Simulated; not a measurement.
# AgO2Fe, r2SCAN +U: a self-consistent calculation at fixed positions

Program: an electronic-structure code (development build), plane waves with its own PAW datasets. The cell is strained, with displaced atoms. It was generated, and needn't be a real material.

## Input

Lengths are in Å, energies in eV and positions fractional. Keys for the starting density, mixing and convergence are left out.

```yaml
crystal:
  lattice:
    - [3.07545, -0.069173, -0.00177]
    - [-1.59763, 2.732223, -0.034004]
    - [-1.561302, 0.851652, 6.202132]
  atoms:
    - { symbol: Ag, position: [0.030258, 0.010375, 0.011016] }
    - { symbol: O, position: [0.149531, 0.865983, 0.330246] }
    - { symbol: O, position: [0.904016, 0.102813, 0.681169] }
    - { symbol: Fe, position: [0.417332, 0.460558, 0.494695] }
kpoints:
  mp_grid: { grid: [7, 7, 3], shift: [0.5, 0.5, 0.5] }
magnetization:
  spin_polarized: true
scf:
  occupations: { method: fermi_dirac }
hamiltonian:
  pseudopotentials: { kind: paw }
  xc: r2scan
  hubbard:
    projectors: all-electron-ortho-atomic
    sites: [{ species: Fe, l: d, u_eff: 2.7 }]
basis:
  ecutwfc: 500
```

## Result

- Free energy: -13224.8658 eV per cell, -3306.2165 eV per atom (its zero depends on the PAW datasets)
- Energy extrapolated to zero smearing: -13224.8656 eV per cell
- Valence electrons: 47
- k-points at the start of the run: 74
- Spin: collinear
- Total spin moment of the cell: about 5.0 μB

Electrons near each atom are the smooth valence density's integral over a sphere (radii in Å: Ag 1.40, O 0.95, Fe 1.40). The spheres may overlap, only waves up to 11 Å⁻¹ are summed, and the values aren't ionic charges. The spin moments are the program's own, from other spheres that don't overlap.

| Atom | Electrons | Spin moment, μB |
|---|---|---|
| Ag 1 | 18.22 | 0.04 |
| O 2 | 5.78 | 0.28 |
| O 3 | 5.71 | 0.31 |
| Fe 4 | 15.62 | 3.84 |

Eigenvalues of the Hubbard occupation matrices (spin up; spin down):

- Fe 4 3d: 0.99 0.99 1.00 1.00 1.00; 0.07 0.10 0.12 0.25 0.28

Long-wave Fourier components of the smooth valence density, as the integral over the cell of the density times exp(-iG·r), in electrons:

| h k l | d, Å | Re | Im |
|---|---|---|---|
| 0 0 1 | 6.211 | -2.44 | -1.45 |
| 0 0 2 | 3.106 | 18.7 | -0.67 |
| 1 -1 -1 | 2.690 | 8.42 | -4.76 |
| 0 1 0 | 2.677 | 7.48 | -2.69 |
| 1 -1 0 | 2.621 | 21.5 | 1.21 |
| 1 0 0 | 2.589 | 7.82 | -8.17 |
| 0 1 1 | 2.571 | 22.9 | 1.45 |
| 1 0 -1 | 2.531 | 22.1 | 3.08 |
| 0 1 -1 | 2.360 | 12.7 | 1.16 |
| 1 -1 -2 | 2.339 | 13.4 | 3.30 |
| 1 0 1 | 2.269 | 10.8 | 3.75 |
| 1 -1 1 | 2.211 | -5.32 | -2.71 |
| 1 0 -2 | 2.158 | -5.32 | -3.74 |
| 0 1 2 | 2.157 | -5.98 | -4.83 |

This state isn't known to be the ground state.
